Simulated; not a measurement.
# TbCH3S, a composed functional: a self-consistent calculation at fixed positions

Program: an electronic-structure code (development build), plane waves with its own PAW datasets. The system is an isolated atom, molecule or cluster in a periodic box.

## Input

Lengths are in Å, energies in eV and positions fractional. Keys for the starting density, mixing and convergence are left out.

```yaml
crystal:
  lattice:
    - [13.567654, 0.0, 0.0]
    - [0.0, 13.567654, 0.0]
    - [0.0, 0.0, 13.567654]
  atoms:
    - { symbol: Tb, position: [0.5, 0.5, 0.5], spin: 6 }
    - { symbol: C, position: [0.653006076, 0.5, 0.606144985] }
    - { symbol: H, position: [0.631561709, 0.5, 0.683568202] }
    - { symbol: H, position: [0.696402912, 0.434322656, 0.59010078] }
    - { symbol: H, position: [0.696402912, 0.565677344, 0.59010078] }
    - { symbol: S, position: [0.340787105, 0.5, 0.610450844] }
kpoints:
  mp_grid: { grid: [1, 1, 1], shift: [0.0, 0.0, 0.0] }
magnetization:
  spin_polarized: true
scf:
  occupations: { method: cold, width: 0.0123 }
hamiltonian:
  pseudopotentials: { kind: paw }
  xc: { exchange: r2scan, correlation: pbe }
basis:
  ecutwfc: 500
```

## Result

- Free energy: -11160.0843 eV per cell, -1860.0141 eV per atom (its zero depends on the PAW datasets)
- Energy extrapolated to zero smearing: -11160.0843 eV per cell
- Valence electrons: 32
- k-points at the start of the run: 1
- Spin: collinear
- Total spin moment of the cell: about 6.0 μB

Electrons near each atom are the smooth valence density's integral over a sphere (radii in Å: Tb 1.40, C 1.06, H 0.66, S 1.32). The spheres may overlap, only waves up to 11 Å⁻¹ are summed, and the values aren't ionic charges. The spin moments are the program's own, from other spheres that don't overlap.

| Atom | Electrons | Spin moment, μB |
|---|---|---|
| Tb 1 | 16.66 | 5.86 |
| C 2 | 4.39 | -0.01 |
| H 3 | 0.87 | 0.00 |
| H 4 | 0.87 | 0.00 |
| H 5 | 0.87 | 0.00 |
| S 6 | 5.14 | -0.04 |

Long-wave Fourier components of the smooth valence density, as its integral over the cell times exp(-iG·r), in electrons:

| h k l | d, Å | Re | Im |
|---|---|---|---|
| 0 0 1 | 13.568 | -27.8 | 8.73 |
| 0 1 0 | 13.568 | -30.9 | 0.00 |
| 1 0 0 | 13.568 | -24.7 | 0.53 |
| 0 1 1 | 9.594 | 26.9 | -8.31 |
| 0 1 -1 | 9.594 | 26.9 | 8.31 |
| 1 0 1 | 9.594 | 21.9 | -5.04 |
| 1 0 -1 | 9.594 | 22.7 | 4.23 |
| 1 1 0 | 9.594 | 24.0 | -0.52 |
| 1 -1 0 | 9.594 | 24.0 | -0.52 |
| 1 1 1 | 7.833 | -21.3 | 4.81 |
| 1 1 -1 | 7.833 | -22.1 | -4.04 |
| 1 -1 1 | 7.833 | -21.3 | 4.81 |
| 1 -1 -1 | 7.833 | -22.1 | -4.04 |
| 0 0 2 | 6.784 | 18.5 | -11.7 |

This state isn't known to be the ground state.
